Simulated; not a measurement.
# Cu, r2SCAN: a self-consistent calculation at fixed positions

Program: an electronic-structure code (development build), plane waves with its own PAW datasets. The system is an isolated atom, molecule or cluster in a periodic box.

## Input

Lengths are in Å, energies in eV and positions fractional. Keys for the starting density, mixing and convergence are left out.

```yaml
crystal:
  lattice:
    - [9.609198, 0.0, 0.0]
    - [0.0, 9.242816, 0.0]
    - [0.0, 0.0, 9.186442]
  atoms:
    - { symbol: Cu, position: [0.295581, 0.195753, 0.462859] }
kpoints:
  mp_grid: { grid: [1, 1, 1], shift: [0.0, 0.0, 0.0] }
magnetization:
  spin_polarized: false
scf:
  occupations: { method: fermi_dirac, width: 0.024 }
  lower_state_search: "off"
hamiltonian:
  pseudopotentials: { kind: paw }
  xc: r2scan
basis:
  ecutwfc: 500
```

## Result

- Free energy: -6626.9364 eV per cell, -6626.9364 eV per atom (its zero depends on the PAW datasets)
- Energy extrapolated to zero smearing: -6626.9198 eV per cell
- Valence electrons: 19
- k-points at the start of the run: 1
- Spin: not polarised

Electrons near each atom are the smooth valence density's integral over a sphere (radii in Å: Cu 1.40). The spheres may overlap, only waves up to 11 Å⁻¹ are summed, and the values aren't ionic charges.

| Atom | Electrons |
|---|---|
| Cu 1 | 17.92 |

Long-wave Fourier components of the smooth valence density, as its integral over the cell times exp(-iG·r), in electrons:

| h k l | d, Å | Re | Im |
|---|---|---|---|
| 1 0 0 | 9.609 | -5.20 | -17.7 |
| 0 1 0 | 9.243 | 6.14 | -17.3 |
| 0 0 1 | 9.186 | -17.8 | -4.24 |
| 1 1 0 | 6.661 | -17.8 | -0.97 |
| 1 -1 0 | 6.661 | 14.4 | -10.5 |
| 1 0 1 | 6.640 | 0.94 | 17.8 |
| 1 0 -1 | 6.640 | 8.84 | 15.5 |
| 0 1 1 | 6.516 | -9.66 | 14.9 |
| 0 1 -1 | 6.516 | -1.91 | 17.7 |
| 1 1 1 | 5.393 | 16.6 | 4.91 |
| 1 1 -1 | 5.393 | 17.0 | -3.08 |
| 1 -1 1 | 5.393 | -16.0 | 6.63 |
| 1 -1 -1 | 5.393 | -11.3 | 13.1 |
| 2 0 0 | 4.805 | -14.2 | 9.17 |

This state isn't known to be the ground state.
